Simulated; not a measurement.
# F8Cr2Ga2, a composed functional: a self-consistent calculation at fixed positions

Program: an electronic-structure code (development build), plane waves with its own PAW datasets. The cell is a known structure type with other elements put in, then strained and with its atoms displaced. It was generated, and needn't be a real material.

## Input

Lengths are in Å, energies in eV and positions fractional. Keys for the starting density, mixing and convergence are left out.

```yaml
crystal:
  lattice:
    - [-0.018943, 3.833647, 0.015755]
    - [6.638732, -1.948444, -0.013499]
    - [2.134776, -0.036307, -6.473136]
  atoms:
    - { symbol: F, position: [0.105557, 0.268245, 0.490125] }
    - { symbol: F, position: [0.841292, 0.724038, 0.513511] }
    - { symbol: F, position: [0.254419, 0.516595, 0.854506] }
    - { symbol: F, position: [0.731454, 0.485381, 0.144741] }
    - { symbol: Cr, position: [0.102924, 0.207829, 0.761813] }
    - { symbol: Cr, position: [0.90818, 0.797326, 0.23048] }
    - { symbol: F, position: [0.365464, 0.724919, 0.208186] }
    - { symbol: F, position: [0.645953, 0.272751, 0.793645] }
    - { symbol: F, position: [0.080419, 0.109878, 0.145469] }
    - { symbol: F, position: [0.978841, 0.887503, 0.863079] }
    - { symbol: Ga, position: [0.206637, 0.39353, 0.185206] }
    - { symbol: Ga, position: [0.80587, 0.597838, 0.811856] }
kpoints:
  mp_grid: { grid: [5, 3, 3], shift: [0.0, 0.5, 0.0] }
magnetization:
  spin_polarized: false
scf:
  occupations: { method: fermi_dirac }
  lower_state_search: "off"
hamiltonian:
  pseudopotentials: { kind: paw }
  xc: { exchange: rpw86, correlation: lyp }
basis:
  ecutwfc: 420
```

## Result

- Free energy: -20959.0350 eV per cell, -1746.5863 eV per atom (its zero depends on the PAW datasets)
- Energy extrapolated to zero smearing: -20958.7351 eV per cell
- Valence electrons: 110
- k-points at the start of the run: 23
- Spin: not polarised

Electrons near each atom are the smooth valence density's integral over a sphere (radii in Å: F 0.96, Cr 1.40, Ga 1.40). The spheres may overlap, only waves up to 11 Å⁻¹ are summed, and the values aren't ionic charges.

| Atom | Electrons |
|---|---|
| F 1 | 6.77 |
| F 2 | 6.76 |
| F 3 | 6.78 |
| F 4 | 6.78 |
| Cr 5 | 13.81 |
| Cr 6 | 13.67 |
| F 7 | 6.74 |
| F 8 | 6.75 |
| F 9 | 6.73 |
| F 10 | 6.71 |
| Ga 11 | 12.41 |
| Ga 12 | 12.40 |

Long-wave Fourier components of the smooth valence density, as its integral over the cell times exp(-iG·r), in electrons:

| h k l | d, Å | Re | Im |
|---|---|---|---|
| 0 0 1 | 6.471 | 18.2 | 0.06 |
| 0 1 0 | 6.294 | -18.4 | -0.48 |
| 0 1 1 | 5.447 | 7.90 | -0.42 |
| 0 1 -1 | 3.936 | -19.0 | 1.28 |
| 1 -1 0 | 3.674 | 32.7 | -1.43 |
| 1 0 0 | 3.660 | 33.6 | -1.34 |
| 1 -1 -1 | 3.341 | -6.19 | -0.54 |
| 0 1 2 | 3.335 | 0.92 | 0.47 |
| 1 0 1 | 3.307 | -7.70 | -1.05 |
| 0 2 1 | 3.261 | 33.5 | 1.46 |
| 0 0 2 | 3.236 | -35.7 | -1.19 |
| 0 2 0 | 3.147 | -19.6 | 0.05 |
| 1 0 -1 | 3.078 | 8.51 | -3.57 |
| 1 -1 1 | 3.067 | 7.94 | -4.77 |

This state isn't known to be the ground state.
